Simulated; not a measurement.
# Nd2SO6, a composed functional: a self-consistent calculation at fixed positions

Program: an electronic-structure code (development build), plane waves with its own PAW datasets. The cell is a slab in vacuum. It was generated, and needn't be a real material.

## Input

Lengths are in Å, energies in eV and positions fractional. Keys for the starting density, mixing and convergence are left out.

```yaml
crystal:
  lattice:
    - [4.085493, 0.0, 0.0]
    - [-2.44012, -9.161191, 0.0]
    - [0.0, 0.0, 19.2934021]
  atoms:
    - { symbol: Nd, position: [0.835465, 0.616102, 0.44269843] }
    - { symbol: Nd, position: [0.124389, 0.270272, 0.44717043] }
    - { symbol: S, position: [0.479386, 0.950634, 0.44766402] }
    - { symbol: O, position: [0.171231, 0.647226, 0.54467578] }
    - { symbol: O, position: [0.613912, 0.830272, 0.45439132] }
    - { symbol: O, position: [0.304603, 0.943064, 0.51192011] }
    - { symbol: O, position: [0.713261, 0.079658, 0.44056512] }
    - { symbol: O, position: [0.685931, 0.375522, 0.49118864] }
    - { symbol: O, position: [0.123745, 0.201752, 0.55943488] }
kpoints:
  mp_grid: { grid: [5, 2, 1], shift: [0.5, 0.0, 0.0] }
magnetization:
  spin_polarized: false
scf:
  occupations: { method: cold, width: 0.2259 }
  lower_state_search: "off"
hamiltonian:
  pseudopotentials: { kind: paw }
  xc: { exchange: { slater: 0.33, b88: 0.67 }, correlation: lyp }
efield:
  axis: 3
  dipole_correction: true
  amplitude: -0.225
basis:
  ecutwfc: 420
```

## Result

- Free energy: -18768.2073 eV per cell, -2085.3564 eV per atom (its zero depends on the PAW datasets)
- Energy extrapolated to zero smearing: -18768.1264 eV per cell
- Valence electrons: 70
- k-points at the start of the run: 6
- Spin: not polarised

Electrons near each atom are the smooth valence density's integral over a sphere (radii in Å: Nd 1.40, S 1.32, O 0.95). The spheres may overlap, only waves up to 11 Å⁻¹ are summed, and the values aren't ionic charges.

| Atom | Electrons |
|---|---|
| Nd 1 | 11.43 |
| Nd 2 | 11.60 |
| S 3 | 10.33 |
| O 4 | 5.25 |
| O 5 | 6.05 |
| O 6 | 5.91 |
| O 7 | 6.17 |
| O 8 | 5.48 |
| O 9 | 5.24 |

Long-wave Fourier components of the smooth valence density, as its integral over the cell times exp(-iG·r), in electrons:

| h k l | d, Å | Re | Im |
|---|---|---|---|
| 0 0 1 | 19.293 | -65.7 | -10.7 |
| 0 0 2 | 9.647 | 54.0 | 18.8 |
| 0 1 0 | 9.161 | 1.76 | -3.10 |
| 0 1 1 | 8.276 | -1.48 | 2.51 |
| 0 1 -1 | 8.276 | -1.98 | 3.14 |
| 0 1 2 | 6.643 | 1.22 | -1.37 |
| 0 1 -2 | 6.643 | 1.92 | -2.75 |
| 0 0 3 | 6.431 | -37.8 | -23.0 |
| 0 1 3 | 5.264 | -1.03 | -0.04 |
| 0 1 -3 | 5.264 | -1.44 | 2.08 |
| 0 0 4 | 4.823 | 20.5 | 23.1 |
| 0 2 0 | 4.581 | -6.59 | -3.79 |
| 0 2 1 | 4.457 | 6.57 | 2.47 |
| 0 2 -1 | 4.457 | 5.52 | 3.38 |

This state isn't known to be the ground state.
